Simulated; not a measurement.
# CdSe, r2SCAN: a self-consistent calculation at fixed positions

Program: an electronic-structure code (development build), plane waves with its own PAW datasets. The cell is a known structure type with other elements put in, then strained and with its atoms displaced. It was generated, and needn't be a real material.

## Input

Lengths are in Å, energies in eV and positions fractional. Keys for the starting density, mixing and convergence are left out.

```yaml
crystal:
  lattice:
    - [0.014986, 3.070937, 3.100248]
    - [3.070206, 0.012951, 3.102283]
    - [3.080092, 3.082859, 0.003064]
  atoms:
    - { symbol: Cd, position: [0.056971, 0.050888, 0.933451] }
    - { symbol: Se, position: [0.492823, 0.501524, 0.598877] }
kpoints:
  mp_grid: { grid: [5, 5, 5], shift: [0.0, 0.0, 0.5] }
magnetization:
  spin_polarized: false
scf:
  occupations: { method: gaussian, width: 0.185 }
  lower_state_search: "off"
hamiltonian:
  pseudopotentials: { kind: paw }
  xc: r2scan
basis:
  ecutwfc: 500
```

## Result

- Free energy: -13747.3074 eV per cell, -6873.6537 eV per atom (its zero depends on the PAW datasets)
- Energy extrapolated to zero smearing: -13747.3074 eV per cell
- Valence electrons: 36
- k-points at the start of the run: 63
- Spin: not polarised

Electrons near each atom are the smooth valence density's integral over a sphere (radii in Å: Cd 1.40, Se 1.40). The spheres may overlap, only waves up to 11 Å⁻¹ are summed, and the values aren't ionic charges.

| Atom | Electrons |
|---|---|
| Cd 1 | 18.48 |
| Se 2 | 14.96 |

Long-wave Fourier components of the smooth valence density, as its integral over the cell times exp(-iG·r), in electrons:

| h k l | d, Å | Re | Im |
|---|---|---|---|
| 1 1 1 | 3.567 | 4.26 | 2.91 |
| 0 0 1 | 3.563 | 3.77 | 13.1 |
| 0 1 0 | 3.547 | 1.97 | -4.55 |
| 1 0 0 | 3.544 | 1.80 | -5.75 |
| 1 1 0 | 3.100 | 21.8 | -8.22 |
| 1 0 1 | 3.070 | 22.8 | -5.17 |
| 0 1 1 | 3.068 | 22.5 | -5.15 |
| 1 2 1 | 2.182 | 15.6 | -10.3 |
| 2 1 1 | 2.182 | 15.6 | -10.3 |
| 0 1 -1 | 2.181 | 14.5 | -2.13 |
| 1 1 2 | 2.179 | 13.2 | -6.20 |
| 1 0 -1 | 2.179 | 13.9 | -2.04 |
| 1 -1 0 | 2.161 | 18.5 | 0.06 |
| 2 2 1 | 1.868 | -1.02 | -3.06 |

This state isn't known to be the ground state.
